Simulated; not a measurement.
# Se4Ho2, r2SCAN: a self-consistent calculation at fixed positions

Program: an electronic-structure code (development build), plane waves with its own PAW datasets. The cell is a known structure type with other elements put in, then strained and with its atoms displaced. It was generated, and needn't be a real material.

## Input

Lengths are in Å, energies in eV and positions fractional. Keys for the starting density, mixing and convergence are left out.

```yaml
crystal:
  lattice:
    - [4.336737, -0.012249, 0.010998]
    - [-0.012249, 4.310233, -0.002695]
    - [0.02204, -0.005402, 8.667962]
  atoms:
    - { symbol: Se, position: [0.995899, 0.002602, 0.000918] }
    - { symbol: Se, position: [0.498284, 0.510677, 0.997973] }
    - { symbol: Se, position: [0.502928, 0.009374, 0.645765] }
    - { symbol: Se, position: [0.005736, 0.499098, 0.354643] }
    - { symbol: Ho, position: [0.496807, 0.007257, 0.273224] }
    - { symbol: Ho, position: [0.990023, 0.490953, 0.71528] }
kpoints:
  mp_grid: { grid: [4, 4, 2], shift: [0.0, 0.5, 0.5] }
magnetization:
  spin_polarized: false
scf:
  occupations: { method: fermi_dirac, width: 0.0469 }
  lower_state_search: standard
hamiltonian:
  pseudopotentials: { kind: paw }
  xc: r2scan
basis:
  ecutwfc: 500
```

## Result

- Free energy: -44577.2398 eV per cell, -7429.5400 eV per atom (its zero depends on the PAW datasets)
- Energy extrapolated to zero smearing: -44577.0927 eV per cell
- Valence electrons: 106
- k-points at the start of the run: 16
- Spin: not polarised

Electrons near each atom are the smooth valence density's integral over a sphere (radii in Å: Se 1.40, Ho 1.40). The spheres may overlap, only waves up to 11 Å⁻¹ are summed, and the values aren't ionic charges.

| Atom | Electrons |
|---|---|
| Se 1 | 14.81 |
| Se 2 | 14.81 |
| Se 3 | 15.02 |
| Se 4 | 15.02 |
| Ho 5 | 18.70 |
| Ho 6 | 18.70 |

Long-wave Fourier components of the smooth valence density, as the integral over the cell of the density times exp(-iG·r), in electrons:

| h k l | d, Å | Re | Im |
|---|---|---|---|
| 0 0 1 | 8.668 | 4.66 | -0.13 |
| 1 0 0 | 4.337 | -0.03 | 0.66 |
| 0 0 2 | 4.334 | -11.1 | -2.02 |
| 0 1 0 | 4.310 | 0.02 | -1.88 |
| 1 0 1 | 3.886 | -2.95 | 10.5 |
| 1 0 -1 | 3.870 | 0.68 | -10.2 |
| 0 1 -1 | 3.861 | 0.48 | 12.2 |
| 0 1 1 | 3.857 | 1.86 | -9.38 |
| 1 0 2 | 3.073 | 1.83 | 11.1 |
| 1 -1 0 | 3.066 | -27.5 | 0.36 |
| 0 1 -2 | 3.058 | 0.01 | 14.2 |
| 1 0 -2 | 3.058 | -0.25 | -11.6 |
| 0 1 2 | 3.054 | -1.47 | -10.1 |
| 1 1 0 | 3.049 | -27.2 | -0.61 |

This state isn't known to be the ground state. Spin polarisation was switched off, and a magnetic state may lie much lower.
